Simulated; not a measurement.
# Na2Pb6, r2SCAN with spin-orbit coupling: a self-consistent calculation at fixed positions

Program: an electronic-structure code (development build), plane waves with its own PAW datasets. The cell is strained, with displaced atoms. It was generated, and needn't be a real material.

## Input

Lengths are in Å, energies in eV and positions fractional. Keys for the starting density, mixing and convergence are left out.

```yaml
crystal:
  lattice:
    - [4.962085, 0.014949, -4.926718]
    - [0.001112, 4.859384, -0.013837]
    - [4.813421, -0.012724, 4.778054]
  atoms:
    - { symbol: Na, position: [0.995243, 0.011356, 0.008648] }
    - { symbol: Na, position: [0.495963, 0.993473, 0.516136] }
    - { symbol: Pb, position: [0.2491, 0.482998, 0.74074] }
    - { symbol: Pb, position: [0.75486, 0.495588, 0.249641] }
    - { symbol: Pb, position: [0.002326, 0.972226, 0.506675] }
    - { symbol: Pb, position: [0.514385, 0.988614, 0.989332] }
    - { symbol: Pb, position: [0.25498, 0.489338, 0.230172] }
    - { symbol: Pb, position: [0.750748, 0.515934, 0.767022] }
kpoints:
  mp_grid: { grid: [3, 4, 3], shift: [0.5, 0.5, 0.5] }
magnetization:
  noncollinear: true
  spin_orbit: true
scf:
  occupations: { method: fermi_dirac }
hamiltonian:
  pseudopotentials: { kind: paw_fr }
  xc: r2scan
basis:
  ecutwfc: 500
```

## Result

- Free energy: -74303.4005 eV per cell, -9287.9251 eV per atom (its zero depends on the PAW datasets)
- Energy extrapolated to zero smearing: -74303.3305 eV per cell
- Valence electrons: 102
- k-points at the start of the run: 18
- Spin: spinor wavefunctions, with every site's spin moment under 0.01 μB

Electrons near each atom are the smooth valence density's integral over a sphere (radii in Å: Na 1.40, Pb 1.40). The spheres may overlap, only waves up to 11 Å⁻¹ are summed, and the values aren't ionic charges.

| Atom | Electrons |
|---|---|
| Na 1 | 8.26 |
| Na 2 | 8.24 |
| Pb 3 | 12.04 |
| Pb 4 | 12.04 |
| Pb 5 | 12.03 |
| Pb 6 | 12.05 |
| Pb 7 | 12.03 |
| Pb 8 | 12.06 |

Long-wave Fourier components of the smooth valence density, as the integral over the cell of the density times exp(-iG·r), in electrons:

| h k l | d, Å | Re | Im |
|---|---|---|---|
| 1 0 0 | 6.992 | 0.17 | 0.97 |
| 0 0 1 | 6.782 | 2.14 | 1.72 |
| 1 0 1 | 4.886 | -5.98 | 0.66 |
| 0 1 0 | 4.859 | -6.10 | 1.30 |
| 1 0 -1 | 4.851 | -6.13 | 3.37 |
| 1 1 0 | 3.998 | -2.56 | 0.89 |
| 1 -1 0 | 3.982 | 2.16 | 0.56 |
| 0 1 -1 | 3.957 | -0.54 | -3.16 |
| 0 1 1 | 3.943 | -2.53 | -0.27 |
| 2 0 0 | 3.496 | -3.45 | 0.03 |
| 1 1 1 | 3.446 | -3.35 | -4.21 |
| 1 -1 1 | 3.445 | -2.98 | 3.25 |
| 1 1 -1 | 3.443 | -3.07 | 1.44 |
| 1 -1 -1 | 3.423 | -2.69 | 3.17 |

This state isn't known to be the ground state.
